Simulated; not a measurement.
# Cr8As4, r2SCAN: a self-consistent calculation at fixed positions

Program: an electronic-structure code (development build), plane waves with its own PAW datasets. The cell is disordered. It was generated, and needn't be a real material.

## Input

Lengths are in Å, energies in eV and positions fractional. Keys for the starting density, mixing and convergence are left out.

```yaml
crystal:
  lattice:
    - [5.354826, 0.708399, -0.402]
    - [-0.290393, 5.363059, -0.458455]
    - [0.762209, 1.28076, 5.52666]
  atoms:
    - { symbol: Cr, position: [0.448795, 0.441398, 0.288749] }
    - { symbol: Cr, position: [0.343851, 0.426704, 0.846155] }
    - { symbol: Cr, position: [0.962722, 0.209915, 0.974141] }
    - { symbol: Cr, position: [0.631064, 0.699802, 0.611058] }
    - { symbol: Cr, position: [0.00775, 0.861263, 0.728472] }
    - { symbol: Cr, position: [0.600395, 0.962865, 0.943153] }
    - { symbol: Cr, position: [0.027225, 0.609494, 0.123104] }
    - { symbol: Cr, position: [0.745253, 0.245995, 0.584734] }
    - { symbol: As, position: [0.370796, 0.879136, 0.310153] }
    - { symbol: As, position: [0.351313, 0.092526, 0.620633] }
    - { symbol: As, position: [0.076553, 0.505193, 0.53072] }
    - { symbol: As, position: [0.867842, 0.946588, 0.324444] }
kpoints:
  mp_grid: { grid: [4, 4, 3], shift: [0.0, 0.0, 0.5] }
magnetization:
  spin_polarized: false
scf:
  occupations: { method: fermi_dirac }
  lower_state_search: "off"
hamiltonian:
  pseudopotentials: { kind: paw }
  xc: r2scan
basis:
  ecutwfc: 500
```

## Result

- Free energy: -46508.6945 eV per cell, -3875.7245 eV per atom (its zero depends on the PAW datasets)
- Energy extrapolated to zero smearing: -46508.4773 eV per cell
- Valence electrons: 172
- k-points at the start of the run: 26
- Spin: not polarised

Electrons near each atom are the smooth valence density's integral over a sphere (radii in Å: Cr 1.40, As 1.40). The spheres may overlap, only waves up to 11 Å⁻¹ are summed, and the values aren't ionic charges.

| Atom | Electrons |
|---|---|
| Cr 1 | 13.59 |
| Cr 2 | 13.79 |
| Cr 3 | 13.58 |
| Cr 4 | 14.01 |
| Cr 5 | 14.07 |
| Cr 6 | 13.75 |
| Cr 7 | 13.70 |
| Cr 8 | 14.07 |
| As 9 | 14.69 |
| As 10 | 15.03 |
| As 11 | 14.88 |
| As 12 | 14.78 |

Long-wave Fourier components of the smooth valence density, as the integral over the cell of the density times exp(-iG·r), in electrons:

| h k l | d, Å | Re | Im |
|---|---|---|---|
| 0 0 1 | 5.655 | -18.4 | 9.99 |
| 1 0 0 | 5.381 | 2.84 | -1.72 |
| 0 1 0 | 5.328 | 7.04 | 4.17 |
| 0 1 1 | 4.150 | 13.1 | -1.34 |
| 1 0 1 | 4.062 | 5.03 | -1.62 |
| 1 1 0 | 3.931 | -5.67 | 20.6 |
| 1 0 -1 | 3.753 | 10.4 | -1.02 |
| 1 -1 0 | 3.656 | -2.75 | 12.6 |
| 0 1 -1 | 3.654 | -10.0 | -8.34 |
| 1 1 1 | 3.484 | 0.59 | -1.24 |
| 1 -1 -1 | 3.118 | -2.64 | 7.78 |
| 1 -1 1 | 3.025 | 4.00 | 21.5 |
| 1 1 -1 | 3.020 | -2.72 | 14.1 |
| 0 0 2 | 2.828 | -1.65 | -5.59 |

This state isn't known to be the ground state. Spin polarisation was switched off, and a magnetic state may lie much lower.
